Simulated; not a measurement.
# Te4CrNb2, a composed functional: a self-consistent calculation at fixed positions

Program: an electronic-structure code (development build), plane waves with its own PAW datasets. The cell is a known structure type with other elements put in, then strained and with its atoms displaced. It was generated, and needn't be a real material.

## Input

Lengths are in Å, energies in eV and positions fractional. Keys for the starting density, mixing and convergence are left out.

```yaml
crystal:
  lattice:
    - [0.000308, 3.654196, 0.080073]
    - [4.23917, -1.700351, 5.837002]
    - [3.138538, -0.126126, -5.80105]
  atoms:
    - { symbol: Te, position: [0.634889, 0.297894, 0.971033] }
    - { symbol: Te, position: [0.372912, 0.728514, 0.025332] }
    - { symbol: Cr, position: [0.994401, 0.003195, 0.997705] }
    - { symbol: Te, position: [0.87222, 0.777338, 0.537319] }
    - { symbol: Te, position: [0.111304, 0.212456, 0.470615] }
    - { symbol: Nb, position: [0.200825, 0.478433, 0.31177] }
    - { symbol: Nb, position: [0.765825, 0.475119, 0.69173] }
kpoints:
  mp_grid: { grid: [5, 3, 3], shift: [0.0, 0.5, 0.5] }
magnetization:
  spin_polarized: false
scf:
  occupations: { method: gaussian, width: 0.0696 }
  lower_state_search: "off"
hamiltonian:
  pseudopotentials: { kind: paw }
  xc: { exchange: { b88: 0.7, rpw86: 0.3 }, correlation: lyp }
basis:
  ecutwfc: 420
```

## Result

- Free energy: -40558.9119 eV per cell, -5794.1303 eV per atom (its zero depends on the PAW datasets)
- Energy extrapolated to zero smearing: -40558.9054 eV per cell
- Valence electrons: 104
- k-points at the start of the run: 23
- Spin: not polarised

Electrons near each atom are the smooth valence density's integral over a sphere (radii in Å: Te 1.40, Cr 1.40, Nb 1.40). The spheres may overlap, only waves up to 11 Å⁻¹ are summed, and the values aren't ionic charges.

| Atom | Electrons |
|---|---|
| Te 1 | 14.39 |
| Te 2 | 14.28 |
| Cr 3 | 13.17 |
| Te 4 | 14.34 |
| Te 5 | 14.51 |
| Nb 6 | 11.58 |
| Nb 7 | 11.66 |

Long-wave Fourier components of the smooth valence density, as its integral over the cell times exp(-iG·r), in electrons:

| h k l | d, Å | Re | Im |
|---|---|---|---|
| 0 1 0 | 6.524 | -9.70 | -2.80 |
| 0 0 1 | 5.938 | 4.62 | 1.25 |
| 0 1 -1 | 5.829 | 9.96 | 1.76 |
| 0 1 1 | 3.669 | 6.96 | 0.79 |
| 0 2 -1 | 3.592 | 8.64 | 2.72 |
| 1 0 0 | 3.535 | 14.7 | 1.89 |
| 1 -1 0 | 3.498 | 12.1 | 0.34 |
| 0 1 -2 | 3.295 | 5.73 | 2.13 |
| 0 2 0 | 3.262 | -12.4 | 5.78 |
| 1 0 -1 | 3.248 | -0.25 | 1.17 |
| 1 -1 1 | 3.143 | 2.32 | -0.59 |
| 0 0 2 | 2.969 | 34.1 | 0.02 |
| 1 1 -1 | 2.916 | 28.1 | -3.57 |
| 0 2 -2 | 2.914 | -31.1 | -3.31 |

This state isn't known to be the ground state.
